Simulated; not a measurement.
# Ta4O10, r2SCAN: a self-consistent calculation at fixed positions

Program: an electronic-structure code (development build), plane waves with its own PAW datasets. The cell matches entry 2102123 of the Crystallography Open Database, at 1.000 times its volume per atom.

## Input

Lengths are in Å, energies in eV and positions fractional. Keys for the starting density, mixing and convergence are left out.

```yaml
crystal:
  lattice:
    - [6.39265, 2.42685, 0.0]
    - [6.39265, -2.42685, 0.0]
    - [1.36195, 0.0, -5.35719]
  atoms:
    - { symbol: Ta, position: [0.3865, 0.8925, 0.7377] }
    - { symbol: Ta, position: [0.1075, 0.6135, 0.7623] }
    - { symbol: Ta, position: [0.6135, 0.1075, 0.2623] }
    - { symbol: Ta, position: [0.8925, 0.3865, 0.2377] }
    - { symbol: O, position: [0.102, 0.898, 0.75] }
    - { symbol: O, position: [0.898, 0.102, 0.25] }
    - { symbol: O, position: [0.44, 0.338, 0.01] }
    - { symbol: O, position: [0.662, 0.56, 0.49] }
    - { symbol: O, position: [0.56, 0.662, 0.99] }
    - { symbol: O, position: [0.338, 0.44, 0.51] }
    - { symbol: O, position: [0.73, 0.868, 0.645] }
    - { symbol: O, position: [0.132, 0.27, 0.855] }
    - { symbol: O, position: [0.27, 0.132, 0.355] }
    - { symbol: O, position: [0.868, 0.73, 0.145] }
kpoints:
  mp_grid: { grid: [4, 4, 4], shift: [0.0, 0.0, 0.0] }
magnetization:
  spin_polarized: false
scf:
  occupations: { method: fermi_dirac }
  lower_state_search: "off"
hamiltonian:
  pseudopotentials: { kind: paw }
  xc: r2scan
basis:
  ecutwfc: 500
```

## Result

- Free energy: -45478.1264 eV per cell, -3248.4376 eV per atom (its zero depends on the PAW datasets)
- Energy extrapolated to zero smearing: -45478.1264 eV per cell
- Valence electrons: 112
- k-points at the start of the run: 24
- Spin: not polarised

Electrons near each atom are the smooth valence density's integral over a sphere (radii in Å: Ta 1.40, O 0.95). The spheres may overlap, only waves up to 11 Å⁻¹ are summed, and the values aren't ionic charges.

| Atom | Electrons |
|---|---|
| Ta 1 | 12.43 |
| Ta 2 | 12.43 |
| Ta 3 | 12.43 |
| Ta 4 | 12.43 |
| O 5 | 5.86 |
| O 6 | 5.86 |
| O 7 | 5.99 |
| O 8 | 5.99 |
| O 9 | 5.99 |
| O 10 | 5.99 |
| O 11 | 5.85 |
| O 12 | 5.85 |
| O 13 | 5.85 |
| O 14 | 5.85 |

Long-wave Fourier components of the smooth valence density, as its integral over the cell times exp(-iG·r), in electrons:

| h k l | d, Å | Re | Im |
|---|---|---|---|
| 1 1 0 | 6.196 | -10.8 | 0.00 |
| 0 1 0 | 4.519 | -0.62 | 0.00 |
| 1 0 0 | 4.519 | -0.62 | 0.00 |
| 0 1 1 | 3.618 | -26.4 | 0.00 |
| 1 0 1 | 3.618 | 26.4 | 0.00 |
| 0 1 -1 | 3.311 | 19.7 | 0.00 |
| 1 0 -1 | 3.311 | -19.7 | 0.00 |
| 1 2 0 | 3.146 | 2.29 | 0.00 |
| 2 1 0 | 3.146 | 2.29 | 0.00 |
| 2 2 0 | 3.098 | -26.7 | 0.00 |
| 1 2 1 | 2.966 | 18.7 | 0.00 |
| 2 1 1 | 2.966 | -18.7 | 0.00 |
| 1 1 2 | 2.714 | 10.3 | 0.00 |
| 0 0 2 | 2.679 | -18.2 | 0.00 |

This state isn't known to be the ground state.
